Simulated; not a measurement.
# LiPtGa2, PBE: a self-consistent calculation at fixed positions

Program: an electronic-structure code (development build), plane waves with its own PAW datasets. The cell is strained, with displaced atoms. It was generated, and needn't be a real material.

## Input

Lengths are in Å, energies in eV and positions fractional. Keys for the starting density, mixing and convergence are left out.

```yaml
crystal:
  lattice:
    - [-0.000909, 3.054938, 3.065888]
    - [3.092081, 0.005748, 3.05923]
    - [3.112872, 3.069071, -0.015042]
  atoms:
    - { symbol: Li, position: [0.982491, 0.980669, 0.018769] }
    - { symbol: Pt, position: [0.440663, 0.524536, 0.518129] }
    - { symbol: Ga, position: [0.252507, 0.210715, 0.270739] }
    - { symbol: Ga, position: [0.764045, 0.679028, 0.741649] }
kpoints:
  mp_grid: { grid: [5, 5, 5], shift: [0.0, 0.0, 0.0] }
magnetization:
  spin_polarized: false
scf:
  occupations: { method: methfessel_paxton, width: 0.0201 }
  lower_state_search: "off"
hamiltonian:
  pseudopotentials: { kind: paw }
  xc: pbe
basis:
  ecutwfc: 420
```

## Result

- Free energy: -20295.7931 eV per cell, -5073.9483 eV per atom (its zero depends on the PAW datasets)
- Energy extrapolated to zero smearing: -20295.7930 eV per cell
- Valence electrons: 47
- k-points at the start of the run: 63
- Spin: not polarised

Electrons near each atom are the smooth valence density's integral over a sphere (radii in Å: Li 1.40, Pt 1.40, Ga 1.40). The spheres may overlap, only waves up to 11 Å⁻¹ are summed, and the values aren't ionic charges.

| Atom | Electrons |
|---|---|
| Li 1 | 3.01 |
| Pt 2 | 17.17 |
| Ga 3 | 12.18 |
| Ga 4 | 12.22 |

Long-wave Fourier components of the smooth valence density, as its integral over the cell times exp(-iG·r), in electrons:

| h k l | d, Å | Re | Im |
|---|---|---|---|
| 0 0 1 | 3.572 | -12.2 | 1.25 |
| 1 0 0 | 3.551 | -8.87 | -4.39 |
| 1 1 1 | 3.549 | -7.44 | -0.30 |
| 0 1 0 | 3.541 | -12.1 | 1.53 |
| 0 1 1 | 3.103 | -4.58 | -8.49 |
| 1 1 0 | 3.070 | -4.86 | -2.48 |
| 1 0 1 | 3.059 | -5.66 | 4.50 |
| 1 0 -1 | 2.190 | 22.7 | 3.58 |
| 1 1 2 | 2.185 | 22.8 | 3.01 |
| 1 2 1 | 2.175 | 20.4 | 8.08 |
| 1 -1 0 | 2.171 | 21.2 | -2.05 |
| 0 1 -1 | 2.170 | 22.3 | 5.61 |
| 2 1 1 | 2.164 | 22.1 | 6.57 |
| 0 1 2 | 1.874 | -0.19 | 2.95 |

This state isn't known to be the ground state.
